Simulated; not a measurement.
# AuCd, PBE: a self-consistent calculation at fixed positions

Program: an electronic-structure code (development build), plane waves with its own PAW datasets. The cell is a known structure type with other elements put in, then strained and with its atoms displaced. It was generated, and needn't be a real material.

## Input

Lengths are in Å, energies in eV and positions fractional. Keys for the starting density, mixing and convergence are left out.

```yaml
crystal:
  lattice:
    - [3.380854, 0.024197, -0.041017]
    - [0.024197, 3.285156, 0.068193]
    - [-0.041017, 0.068193, 3.240576]
  atoms:
    - { symbol: Au, position: [0.925095, 0.143211, 0.95337] }
    - { symbol: Cd, position: [0.440399, 0.316485, 0.50678] }
kpoints:
  mp_grid: { grid: [5, 6, 6], shift: [0.0, 0.5, 0.5] }
magnetization:
  spin_polarized: false
scf:
  occupations: { method: fermi_dirac }
  lower_state_search: "off"
hamiltonian:
  pseudopotentials: { kind: paw }
  xc: pbe
basis:
  ecutwfc: 420
```

## Result

- Free energy: -21401.2016 eV per cell, -10700.6008 eV per atom (its zero depends on the PAW datasets)
- Energy extrapolated to zero smearing: -21401.1946 eV per cell
- Valence electrons: 39
- k-points at the start of the run: 90
- Spin: not polarised

Electrons near each atom are the smooth valence density's integral over a sphere (radii in Å: Au 1.40, Cd 1.40). The spheres may overlap, only waves up to 11 Å⁻¹ are summed, and the values aren't ionic charges.

| Atom | Electrons |
|---|---|
| Au 1 | 18.38 |
| Cd 2 | 19.53 |

Long-wave Fourier components of the smooth valence density, as its integral over the cell times exp(-iG·r), in electrons:

| h k l | d, Å | Re | Im |
|---|---|---|---|
| 1 0 0 | 3.380 | -1.95 | 0.57 |
| 0 1 0 | 3.283 | 2.06 | -22.9 |
| 0 0 1 | 3.238 | -2.12 | 4.23 |
| 1 1 0 | 2.373 | 8.70 | 7.31 |
| 1 0 -1 | 2.368 | 19.0 | 6.08 |
| 0 1 1 | 2.355 | 12.3 | 4.75 |
| 1 -1 0 | 2.337 | 9.51 | 1.01 |
| 1 0 1 | 2.309 | 16.5 | 9.58 |
| 0 1 -1 | 2.258 | 6.94 | 1.95 |
| 1 -1 -1 | 1.939 | -3.42 | 11.9 |
| 1 1 1 | 1.926 | 5.78 | -9.66 |
| 1 1 -1 | 1.903 | 4.84 | -12.9 |
| 1 -1 1 | 1.854 | -6.28 | 12.2 |
| 2 0 0 | 1.690 | 8.30 | 9.05 |

This state isn't known to be the ground state.
